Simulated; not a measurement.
# SrCaCu2F8, PBE: a self-consistent calculation at fixed positions

Program: an electronic-structure code (development build), plane waves with its own PAW datasets. The cell is a crystal's, with a point defect. It was generated, and needn't be a real material.

## Input

Lengths are in Å, energies in eV and positions fractional. Keys for the starting density, mixing and convergence are left out.

```yaml
crystal:
  lattice:
    - [-0.085424, 5.406465, 0.009413]
    - [5.480632, -0.085424, -0.028308]
    - [2.72477, 2.651488, -5.214749]
  atoms:
    - { symbol: Sr, position: [0.249118, 0.248149, 0.50158] }
    - { symbol: Ca, position: [0.748907, 0.743514, 0.504734] }
    - { symbol: Cu, position: [0.495521, 0.99519, 0.008026] }
    - { symbol: Cu, position: [0.994523, 0.499459, 0.999525] }
    - { symbol: F, position: [0.807599, 0.306376, 0.74328] }
    - { symbol: F, position: [0.304802, 0.455453, 0.734285] }
    - { symbol: F, position: [0.454532, 0.94877, 0.74401] }
    - { symbol: F, position: [0.95147, 0.803513, 0.748258] }
    - { symbol: F, position: [0.702001, 0.545756, 0.259255] }
    - { symbol: F, position: [0.193381, 0.698055, 0.256542] }
    - { symbol: F, position: [0.050471, 0.195576, 0.255788] }
    - { symbol: F, position: [0.544358, 0.044531, 0.259552] }
kpoints:
  mp_grid: { grid: [4, 4, 4], shift: [0.0, 0.0, 0.0] }
magnetization:
  spin_polarized: false
scf:
  occupations: { method: fermi_dirac }
  lower_state_search: "off"
hamiltonian:
  pseudopotentials: { kind: paw }
  xc: pbe
basis:
  ecutwfc: 420
```

## Result

- Free energy: -25087.9892 eV per cell, -2090.6658 eV per atom (its zero depends on the PAW datasets)
- Energy extrapolated to zero smearing: -25087.8639 eV per cell
- Valence electrons: 114
- k-points at the start of the run: 36
- Spin: not polarised

Electrons near each atom are the smooth valence density's integral over a sphere (radii in Å: Sr 1.40, Ca 1.40, Cu 1.40, F 0.96). The spheres may overlap, only waves up to 11 Å⁻¹ are summed, and the values aren't ionic charges.

| Atom | Electrons |
|---|---|
| Sr 1 | 8.27 |
| Ca 2 | 8.52 |
| Cu 3 | 19.10 |
| Cu 4 | 18.92 |
| F 5 | 6.72 |
| F 6 | 6.73 |
| F 7 | 6.72 |
| F 8 | 6.74 |
| F 9 | 6.73 |
| F 10 | 6.73 |
| F 11 | 6.73 |
| F 12 | 6.73 |

Long-wave Fourier components of the smooth valence density, as its integral over the cell times exp(-iG·r), in electrons:

| h k l | d, Å | Re | Im |
|---|---|---|---|
| 0 0 1 | 5.205 | 16.3 | -0.50 |
| 0 1 1 | 4.869 | 0.28 | -0.94 |
| 0 1 0 | 4.828 | -0.33 | 1.30 |
| 1 0 0 | 4.803 | 0.32 | 0.55 |
| 1 0 1 | 4.790 | 0.09 | 0.55 |
| 1 -1 0 | 3.909 | -29.0 | -0.82 |
| 1 1 1 | 3.788 | -28.6 | -0.37 |
| 1 -1 -1 | 3.140 | -39.1 | -1.47 |
| 1 -1 1 | 3.111 | -40.3 | 0.48 |
| 1 1 2 | 3.070 | -38.5 | 0.25 |
| 1 1 0 | 3.056 | -39.6 | -2.14 |
| 0 1 2 | 2.945 | -0.53 | 0.21 |
| 1 0 -1 | 2.924 | 0.75 | -1.24 |
| 0 1 -1 | 2.918 | 0.81 | 0.66 |

This state isn't known to be the ground state.
